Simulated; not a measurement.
# B2LuSi2, a composed functional: a self-consistent calculation at fixed positions

Program: an electronic-structure code (development build), plane waves with its own PAW datasets. The cell is a known structure type with other elements put in, at an estimated volume. It was generated, and needn't be a real material.

## Input

Lengths are in Å, energies in eV and positions fractional. Keys for the starting density, mixing and convergence are left out.

```yaml
crystal:
  lattice:
    - [3.815792, 0.0, 0.0]
    - [-1.907896, 3.304577, 0.0]
    - [0.0, 0.0, 6.067659]
  atoms:
    - { symbol: B, position: [0.3333, 0.6667, 0.6415] }
    - { symbol: B, position: [0.6667, 0.3333, 0.3585] }
    - { symbol: Lu, position: [0.0, 0.0, 0.0] }
    - { symbol: Si, position: [0.3333, 0.6667, 0.25137] }
    - { symbol: Si, position: [0.6667, 0.3333, 0.74863] }
kpoints:
  mp_grid: { grid: [5, 5, 3], shift: [0.0, 0.0, 0.5] }
magnetization:
  spin_polarized: false
scf:
  occupations: { method: fermi_dirac }
  lower_state_search: "off"
hamiltonian:
  pseudopotentials: { kind: paw }
  xc: { exchange: { rpbe: 0.62, b88: 0.38 }, correlation: vwn5 }
basis:
  ecutwfc: 420
```

## Result

- Free energy: -16462.2204 eV per cell, -3292.4441 eV per atom (its zero depends on the PAW datasets)
- Energy extrapolated to zero smearing: -16462.1811 eV per cell
- Valence electrons: 39
- k-points at the start of the run: 24
- Spin: not polarised

Electrons near each atom are the smooth valence density's integral over a sphere (radii in Å: B 1.15, Lu 1.40, Si 1.40). The spheres may overlap, only waves up to 11 Å⁻¹ are summed, and the values aren't ionic charges.

| Atom | Electrons |
|---|---|
| B 1 | 2.50 |
| B 2 | 2.50 |
| Lu 3 | 23.15 |
| Si 4 | 3.60 |
| Si 5 | 3.60 |

Long-wave Fourier components of the smooth valence density, as its integral over the cell times exp(-iG·r), in electrons:

| h k l | d, Å | Re | Im |
|---|---|---|---|
| 0 0 1 | 6.068 | 19.2 | 0.00 |
| 1 0 0 | 3.305 | 15.1 | 0.00 |
| 0 1 0 | 3.305 | 15.1 | 0.00 |
| 1 -1 0 | 3.305 | 15.1 | 0.00 |
| 0 0 2 | 3.034 | 14.5 | 0.00 |
| 0 1 1 | 2.902 | 17.7 | 0.00 |
| 0 1 -1 | 2.902 | 17.6 | 0.00 |
| 1 0 1 | 2.902 | 17.6 | 0.00 |
| 1 0 -1 | 2.902 | 17.7 | 0.00 |
| 1 -1 1 | 2.902 | 17.7 | 0.00 |
| 1 -1 -1 | 2.902 | 17.6 | 0.00 |
| 1 0 2 | 2.235 | 13.2 | 0.00 |
| 1 0 -2 | 2.235 | 15.6 | 0.00 |
| 0 1 2 | 2.235 | 15.6 | 0.00 |

This state isn't known to be the ground state.
